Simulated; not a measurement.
# FeAlF4, PBE0: a self-consistent calculation at fixed positions

Program: an electronic-structure code (development build), plane waves with its own PAW datasets. The cell is a crystal's, with a point defect. It was generated, and needn't be a real material.

## Input

Lengths are in Å, energies in eV and positions fractional. Keys for the starting density, mixing and convergence are left out.

```yaml
crystal:
  lattice:
    - [0.001198, 0.025864, 3.495348]
    - [3.765615, -3.093923, 1.726376]
    - [3.648235, 2.95478, -1.723875]
  atoms:
    - { symbol: Fe, position: [0.98271, 0.008087, 0.984415], spin: 4.0 }
    - { symbol: Al, position: [0.949536, 0.520738, 0.508306], spin: 0.0 }
    - { symbol: F, position: [0.030495, 0.732503, 0.760353], spin: 0.0 }
    - { symbol: F, position: [0.478227, 0.53053, 0.491509], spin: 0.0 }
    - { symbol: F, position: [0.720696, 0.759771, 0.214125], spin: 0.0 }
    - { symbol: F, position: [0.273966, 0.208038, 0.822759], spin: 0.0 }
kpoints:
  mp_grid: { grid: [4, 2, 2], shift: [0, 0, 0] }
magnetization:
  spin_polarized: true
scf:
  occupations: { method: fermi_dirac }
hamiltonian:
  pseudopotentials: { kind: paw }
  xc: pbe0
basis:
  ecutwfc: 420
```

## Result

The hybrid ran on the mesh above. Its free energy and density were then corrected to a 6×4×4 mesh, by adding the change that a PBE run showed between the two meshes.

- Free energy: -8253.8828 eV per cell, -1375.6471 eV per atom (its zero depends on the PAW datasets)
- Valence electrons: 47
- k-points at the start of the run: 12
- Spin: collinear
- Total spin moment of the cell: about 3.3 μB

Electrons near each atom are the smooth valence density's integral over a sphere (radii in Å: Fe 1.40, Al 1.40, F 0.96). The spheres may overlap, only waves up to 11 Å⁻¹ are summed, and the values aren't ionic charges. The spin moments are the program's own, from other spheres that don't overlap.

| Atom | Electrons | Spin moment, μB |
|---|---|---|
| Fe 1 | 15.35 | 3.17 |
| Al 2 | 5.49 | -0.01 |
| F 3 | 6.87 | 0.03 |
| F 4 | 6.90 | -0.02 |
| F 5 | 6.86 | 0.01 |
| F 6 | 6.80 | 0.02 |

Long-wave Fourier components of the smooth valence density, as its integral over the cell times exp(-iG·r), in electrons:

| h k l | d, Å | Re | Im |
|---|---|---|---|
| 0 1 0 | 4.786 | 7.31 | 7.25 |
| 0 0 1 | 4.611 | 10.4 | 6.78 |
| 0 1 1 | 3.705 | 24.8 | -0.90 |
| 1 1 0 | 3.162 | 6.07 | 4.49 |
| 1 0 -1 | 3.160 | 5.11 | -6.65 |
| 1 0 0 | 3.049 | 9.92 | -0.42 |
| 0 1 -1 | 3.035 | 13.0 | -4.19 |
| 1 1 -1 | 3.010 | 8.28 | -0.69 |
| 0 2 0 | 2.393 | 0.75 | -5.80 |
| 1 -1 -1 | 2.375 | 0.79 | 0.63 |
| 1 2 0 | 2.359 | -0.86 | 0.68 |
| 1 1 1 | 2.333 | -2.82 | 2.23 |
| 0 2 1 | 2.319 | 5.78 | -3.02 |
| 1 0 -2 | 2.314 | -4.04 | -1.75 |

This state isn't known to be the ground state. A hybrid can settle in a wrong state on a partly filled d or f shell, so these values are doubtful.
